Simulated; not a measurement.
# CdSF3, PBE: a self-consistent calculation at fixed positions

Program: an electronic-structure code (development build), plane waves with its own PAW datasets. The system is an isolated atom, molecule or cluster in a periodic box.

## Input

Lengths are in Å, energies in eV and positions fractional. Keys for the starting density, mixing and convergence are left out.

```yaml
crystal:
  lattice:
    - [11.794716, 0.0, 0.0]
    - [0.0, 11.741851, 0.0]
    - [0.0, 0.0, 11.616867]
  atoms:
    - { symbol: Cd, position: [0.498741927, 0.514596454, 0.498667605] }
    - { symbol: S, position: [0.563328553, 0.381284266, 0.416550714] }
    - { symbol: F, position: [0.620424688, 0.602419022, 0.580427755] }
    - { symbol: F, position: [0.379575312, 0.462843492, 0.614613549] }
    - { symbol: F, position: [0.421832338, 0.618715734, 0.385386451] }
kpoints:
  mp_grid: { grid: [1, 1, 1], shift: [0.0, 0.0, 0.0] }
magnetization:
  spin_polarized: false
scf:
  occupations: { method: gaussian, width: 0.1358 }
  lower_state_search: "off"
hamiltonian:
  pseudopotentials: { kind: paw }
  xc: pbe
basis:
  ecutwfc: 420
```

## Result

- Free energy: -11572.9447 eV per cell, -2314.5889 eV per atom (its zero depends on the PAW datasets)
- Energy extrapolated to zero smearing: -11572.8364 eV per cell
- Valence electrons: 47
- k-points at the start of the run: 1
- Spin: not polarised

Electrons near each atom are the smooth valence density's integral over a sphere (radii in Å: Cd 1.40, S 1.32, F 0.96). The spheres may overlap, only waves up to 11 Å⁻¹ are summed, and the values aren't ionic charges.

| Atom | Electrons |
|---|---|
| Cd 1 | 19.33 |
| S 2 | 5.29 |
| F 3 | 6.57 |
| F 4 | 6.56 |
| F 5 | 6.57 |

Long-wave Fourier components of the smooth valence density, as its integral over the cell times exp(-iG·r), in electrons:

| h k l | d, Å | Re | Im |
|---|---|---|---|
| 1 0 0 | 11.795 | -40.5 | -1.37 |
| 0 1 0 | 11.742 | -40.7 | 5.42 |
| 0 0 1 | 11.617 | -40.5 | 0.53 |
| 1 1 0 | 8.321 | 34.9 | -2.54 |
| 1 -1 0 | 8.321 | 35.7 | 6.32 |
| 1 0 1 | 8.277 | 35.0 | 1.10 |
| 1 0 -1 | 8.277 | 35.7 | -0.56 |
| 0 1 1 | 8.258 | 35.8 | -6.30 |
| 0 1 -1 | 8.258 | 34.9 | -2.88 |
| 1 1 1 | 6.765 | -31.4 | -0.91 |
| 1 1 -1 | 6.765 | -29.7 | 6.73 |
| 1 -1 1 | 6.765 | -31.4 | -0.06 |
| 1 -1 -1 | 6.765 | -31.8 | -9.10 |
| 2 0 0 | 5.897 | 25.1 | 2.50 |

This state isn't known to be the ground state.
